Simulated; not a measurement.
# SO4ZnNdRh2Ge2, r2SCAN: a self-consistent calculation at fixed positions

Program: an electronic-structure code (development build), plane waves with its own PAW datasets. The cell is a stack of two films. It was generated, and needn't be a real material.

## Input

Lengths are in Å, energies in eV and positions fractional. Keys for the starting density, mixing and convergence are left out.

```yaml
crystal:
  lattice:
    - [4.676885, -0.098933, -0.009632]
    - [-1.377595, 4.237812, 0.143167]
    - [-0.020529, 0.323302, 9.953491]
  atoms:
    - { symbol: S, position: [0.078865, 0.665205, 0.210991] }
    - { symbol: O, position: [0.752114, 0.500937, 0.155609] }
    - { symbol: O, position: [0.073577, 0.666066, 0.383973] }
    - { symbol: O, position: [0.235994, 0.504515, 0.154389] }
    - { symbol: O, position: [0.233055, 0.989905, 0.152529] }
    - { symbol: Zn, position: [0.40963, 0.335162, 0.091458] }
    - { symbol: Nd, position: [0.886782, 0.045802, 0.663736] }
    - { symbol: Rh, position: [0.886579, 0.54943, 0.896941] }
    - { symbol: Rh, position: [0.383695, 0.048302, 0.895331] }
    - { symbol: Ge, position: [0.388767, 0.551827, 0.782197] }
    - { symbol: Ge, position: [0.384911, 0.550189, 0.550046] }
kpoints:
  mp_grid: { grid: [4, 4, 2], shift: [0.5, 0.0, 0.0] }
magnetization:
  spin_polarized: false
scf:
  occupations: { method: gaussian, width: 0.1308 }
  lower_state_search: standard
hamiltonian:
  pseudopotentials: { kind: paw }
  xc: r2scan
basis:
  ecutwfc: 500
```

## Result

- Free energy: -35272.5249 eV per cell, -3206.5932 eV per atom (its zero depends on the PAW datasets)
- Energy extrapolated to zero smearing: -35272.4554 eV per cell
- Valence electrons: 118
- k-points at the start of the run: 16
- Spin: not polarised

Electrons near each atom are the smooth valence density's integral over a sphere (radii in Å: S 1.32, O 0.95, Zn 1.40, Nd 1.40, Rh 1.40, Ge 1.40). The spheres may overlap, only waves up to 11 Å⁻¹ are summed, and the values aren't ionic charges.

| Atom | Electrons |
|---|---|
| S 1 | 9.69 |
| O 2 | 6.00 |
| O 3 | 5.60 |
| O 4 | 6.62 |
| O 5 | 6.23 |
| Zn 6 | 15.45 |
| Nd 7 | 11.51 |
| Rh 8 | 16.19 |
| Rh 9 | 16.36 |
| Ge 10 | 13.34 |
| Ge 11 | 12.92 |

Long-wave Fourier components of the smooth valence density, as its integral over the cell times exp(-iG·r), in electrons:

| h k l | d, Å | Re | Im |
|---|---|---|---|
| 0 0 1 | 9.937 | 25.6 | 18.2 |
| 0 0 2 | 4.969 | -3.41 | -4.64 |
| 1 0 0 | 4.417 | -9.54 | -23.6 |
| 0 1 0 | 4.201 | -27.3 | 4.26 |
| 1 0 1 | 4.062 | -11.2 | -11.1 |
| 1 0 -1 | 4.011 | -0.41 | 4.28 |
| 0 1 1 | 3.964 | -2.53 | -6.52 |
| 0 1 -1 | 3.781 | -0.73 | -14.0 |
| 1 -1 0 | 3.716 | 3.87 | -9.52 |
| 1 -1 -1 | 3.532 | 7.10 | -35.4 |
| 1 -1 1 | 3.432 | -20.8 | -26.7 |
| 1 0 2 | 3.329 | -10.8 | 4.54 |
| 0 1 2 | 3.317 | -12.2 | -1.72 |
| 0 0 3 | 3.312 | -27.4 | 7.69 |

This state isn't known to be the ground state.
